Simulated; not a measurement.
# Hg2Na, PBE: a self-consistent calculation at fixed positions

Program: an electronic-structure code (development build), plane waves with its own PAW datasets. The cell is strained, with displaced atoms. It was generated, and needn't be a real material.

## Input

Lengths are in Å, energies in eV and positions fractional. Keys for the starting density, mixing and convergence are left out.

```yaml
crystal:
  lattice:
    - [2.604796, 4.671288, -0.066965]
    - [-2.449265, 4.581493, -0.010279]
    - [-0.036413, -0.028647, 3.287647]
  atoms:
    - { symbol: Hg, position: [0.270557, 0.354079, 0.493974] }
    - { symbol: Hg, position: [0.720968, 0.617365, 0.469846] }
    - { symbol: Na, position: [0.987177, 0.002566, 0.965815] }
kpoints:
  mp_grid: { grid: [4, 4, 6], shift: [0.0, 0.5, 0.5] }
magnetization:
  spin_polarized: false
scf:
  occupations: { method: fermi_dirac }
  lower_state_search: "off"
hamiltonian:
  pseudopotentials: { kind: paw }
  xc: pbe
basis:
  ecutwfc: 420
```

## Result

- Free energy: -29113.3435 eV per cell, -9704.4478 eV per atom (its zero depends on the PAW datasets)
- Energy extrapolated to zero smearing: -29113.3199 eV per cell
- Valence electrons: 49
- k-points at the start of the run: 48
- Spin: not polarised

Electrons near each atom are the smooth valence density's integral over a sphere (radii in Å: Hg 1.40, Na 1.40). The spheres may overlap, only waves up to 11 Å⁻¹ are summed, and the values aren't ionic charges.

| Atom | Electrons |
|---|---|
| Hg 1 | 18.65 |
| Hg 2 | 18.65 |
| Na 3 | 8.24 |

Long-wave Fourier components of the smooth valence density, as its integral over the cell times exp(-iG·r), in electrons:

| h k l | d, Å | Re | Im |
|---|---|---|---|
| 1 1 0 | 4.624 | -12.4 | -1.85 |
| 1 0 0 | 4.498 | 2.52 | 0.48 |
| 0 1 0 | 4.370 | -13.8 | -2.05 |
| 0 0 1 | 3.287 | -19.9 | -1.56 |
| 1 1 -1 | 2.700 | 21.7 | -0.91 |
| 1 0 -1 | 2.689 | 8.04 | -1.00 |
| 2 1 0 | 2.672 | 25.5 | 3.69 |
| 1 1 1 | 2.658 | 18.3 | 4.60 |
| 0 1 1 | 2.641 | 22.1 | 4.52 |
| 1 0 1 | 2.620 | 10.9 | 2.52 |
| 0 1 -1 | 2.613 | 19.7 | -1.75 |
| 1 2 0 | 2.592 | 27.4 | 4.74 |
| 1 -1 0 | 2.526 | 23.6 | -0.51 |
| 2 2 0 | 2.312 | 1.64 | -0.24 |

This state isn't known to be the ground state.
